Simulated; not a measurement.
# Pb2Tl4Hf2Se8, r2SCAN: a self-consistent calculation at fixed positions

Program: an electronic-structure code (development build), plane waves with its own PAW datasets. The cell is a slab in vacuum. It was generated, and needn't be a real material.

## Input

Lengths are in Å, energies in eV and positions fractional. Keys for the starting density, mixing and convergence are left out.

```yaml
crystal:
  lattice:
    - [15.657907, 0.0, 0.0]
    - [1.771296, 6.796404, 0.0]
    - [0.0, 0.0, 11.627004]
  atoms:
    - { symbol: Pb, position: [0.940648, 0.78996, 0.049348] }
    - { symbol: Pb, position: [0.574922, 0.43666, 0.33514] }
    - { symbol: Tl, position: [0.180616, 0.931406, 0.219202] }
    - { symbol: Tl, position: [0.424395, 0.779799, 0.045394] }
    - { symbol: Tl, position: [0.317164, 0.30382, 0.137169] }
    - { symbol: Tl, position: [0.068508, 0.47204, 0.312384] }
    - { symbol: Hf, position: [0.690335, 0.90722, 0.231728] }
    - { symbol: Hf, position: [0.813174, 0.358103, 0.129255] }
    - { symbol: Se, position: [0.739329, 0.226256, 0.324999] }
    - { symbol: Se, position: [0.664067, 0.551001, 0.114012] }
    - { symbol: Se, position: [0.741807, 0.047338, 0.034652] }
    - { symbol: Se, position: [0.856427, 0.651197, 0.252753] }
    - { symbol: Se, position: [0.129915, 0.566128, 0.072484] }
    - { symbol: Se, position: [0.534114, 0.061459, 0.202133] }
    - { symbol: Se, position: [0.364005, 0.709289, 0.279781] }
    - { symbol: Se, position: [0.98594, 0.102588, 0.166914] }
kpoints:
  mp_grid: { grid: [2, 3, 1], shift: [0.0, 0.0, 0.0] }
magnetization:
  spin_polarized: false
scf:
  occupations: { method: fermi_dirac, width: 0.1127 }
  lower_state_search: "off"
hamiltonian:
  pseudopotentials: { kind: paw }
  xc: r2scan
basis:
  ecutwfc: 500
```

## Result

- Free energy: -144973.7633 eV per cell, -9060.8602 eV per atom (its zero depends on the PAW datasets)
- Energy extrapolated to zero smearing: -144973.7499 eV per cell
- Valence electrons: 260
- k-points at the start of the run: 4
- Spin: not polarised

Electrons near each atom are the smooth valence density's integral over a sphere (radii in Å: Pb 1.40, Tl 1.40, Hf 1.40, Se 1.40). The spheres may overlap, only waves up to 11 Å⁻¹ are summed, and the values aren't ionic charges.

| Atom | Electrons |
|---|---|
| Pb 1 | 11.85 |
| Pb 2 | 11.84 |
| Tl 3 | 11.16 |
| Tl 4 | 11.13 |
| Tl 5 | 11.12 |
| Tl 6 | 11.13 |
| Hf 7 | 23.78 |
| Hf 8 | 23.74 |
| Se 9 | 15.10 |
| Se 10 | 15.16 |
| Se 11 | 14.99 |
| Se 12 | 15.06 |
| Se 13 | 14.88 |
| Se 14 | 15.05 |
| Se 15 | 14.86 |
| Se 16 | 14.95 |

Long-wave Fourier components of the smooth valence density, as its integral over the cell times exp(-iG·r), in electrons:

| h k l | d, Å | Re | Im |
|---|---|---|---|
| 1 0 0 | 15.152 | 2.07 | 62.9 |
| 0 0 1 | 11.627 | 86.7 | -188 |
| 1 0 1 | 9.224 | 60.2 | 21.7 |
| 1 0 -1 | 9.224 | -31.8 | 15.6 |
| 2 0 0 | 7.576 | -33.7 | -6.30 |
| 1 1 0 | 6.883 | 10.5 | 8.31 |
| 0 1 0 | 6.796 | -3.51 | 8.43 |
| 2 0 1 | 6.347 | -21.5 | 35.0 |
| 2 0 -1 | 6.347 | -4.78 | -15.3 |
| 1 1 1 | 5.923 | -5.36 | 2.35 |
| 1 1 -1 | 5.923 | -0.75 | 8.63 |
| 0 1 1 | 5.867 | 8.61 | 10.6 |
| 0 1 -1 | 5.867 | 5.04 | 8.43 |
| 2 1 0 | 5.844 | -7.82 | 10.3 |

This state isn't known to be the ground state.
